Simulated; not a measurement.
# DyRu3B2, BLYP +U with spin-orbit coupling: a self-consistent calculation at fixed positions

Program: an electronic-structure code (development build), plane waves with its own PAW datasets. The cell matches entry 1510662 of the Crystallography Open Database, at 0.993 times its volume per atom.

## Input

Lengths are in Å, energies in eV and positions fractional. Keys for the starting density, mixing and convergence are left out.

```yaml
crystal:
  lattice:
    - [5.471725, 0.0, 0.0]
    - [-2.735863, 4.738654, 0.0]
    - [0.0, 0.0, 3.003713]
  atoms:
    - { symbol: Dy, position: [0.0, 0.0, 0.0], spin: 5, spin_axis: [-0.82047, 0.26844, -0.50475] }
    - { symbol: Ru, position: [0.5, 0.0, 0.5], spin: 2, spin_axis: [-0.82047, 0.26844, -0.50475] }
    - { symbol: Ru, position: [0.5, 0.5, 0.5], spin: 2, spin_axis: [-0.82047, 0.26844, -0.50475] }
    - { symbol: Ru, position: [0.0, 0.5, 0.5], spin: 2, spin_axis: [-0.82047, 0.26844, -0.50475] }
    - { symbol: B, position: [0.3333, 0.6667, 0.0] }
    - { symbol: B, position: [0.6666, 0.3333, 0.0] }
kpoints:
  mp_grid: { grid: [4, 4, 6], shift: [0.0, 0.0, 0.0] }
magnetization:
  noncollinear: true
  spin_orbit: true
scf:
  occupations: { method: fermi_dirac, width: 0.0994 }
hamiltonian:
  pseudopotentials: { kind: paw_fr }
  xc: blyp
  hubbard:
    projectors: all-electron-ortho-atomic
    sites: [{ species: Dy, l: f, u_eff: 6.89 }]
basis:
  ecutwfc: 420
```

## Result

- Free energy: -28635.9392 eV per cell, -4772.6565 eV per atom (its zero depends on the PAW datasets)
- Energy extrapolated to zero smearing: -28635.8727 eV per cell
- Valence electrons: 74
- k-points at the start of the run: 96
- Spin: spinor wavefunctions
- Total spin moment of the cell: about (-4.2, 2.4, 0.0) μB

Electrons near each atom are the smooth valence density's integral over a sphere (radii in Å: Dy 1.40, Ru 1.40, B 1.15). The spheres may overlap, only waves up to 11 Å⁻¹ are summed, and the values aren't ionic charges. The spin moments are the program's own, under a smooth weight round each atom that overlaps its neighbours', so an atom can show some of a neighbour's spin and they needn't add up to the total.

| Atom | Electrons | Spin moment (x, y, z), μB |
|---|---|---|
| Dy 1 | 17.86 | -4.17, 2.34, 0.00 |
| Ru 2 | 15.57 | 0.04, -0.02, 0.00 |
| Ru 3 | 15.58 | 0.04, -0.02, 0.00 |
| Ru 4 | 15.57 | 0.04, -0.02, 0.00 |
| B 5 | 3.22 | 0.01, 0.00, 0.00 |
| B 6 | 3.22 | 0.01, 0.00, 0.00 |

Eigenvalues of the Hubbard occupation matrices (spin and orbital together):

- Dy 1 4f: 0.00 0.01 0.01 0.01 0.01 1.00 1.00 1.00 1.00 1.00 1.00 1.00 1.00 1.00

Long-wave Fourier components of the smooth valence density, as its integral over the cell times exp(-iG·r), in electrons:

| h k l | d, Å | Re | Im |
|---|---|---|---|
| 0 1 0 | 4.739 | 0.94 | 0.00 |
| 1 -1 0 | 4.739 | 0.94 | 0.00 |
| 1 0 0 | 4.739 | 0.94 | 0.00 |
| 0 0 1 | 3.004 | -13.7 | 0.00 |
| 1 -2 0 | 2.736 | 5.02 | 0.00 |
| 1 1 0 | 2.736 | 5.03 | 0.00 |
| 2 -1 0 | 2.736 | 5.02 | 0.00 |
| 0 1 1 | 2.537 | 18.0 | 0.00 |
| 0 1 -1 | 2.537 | 18.0 | 0.00 |
| 1 -1 1 | 2.537 | 18.0 | 0.00 |
| 1 -1 -1 | 2.537 | 18.0 | 0.00 |
| 1 0 1 | 2.537 | 18.0 | 0.00 |
| 1 0 -1 | 2.537 | 18.0 | 0.00 |
| 0 2 0 | 2.369 | 31.6 | 0.00 |

This state isn't known to be the ground state. An open f shell has many self-consistent states, and a run often ends in a higher one.
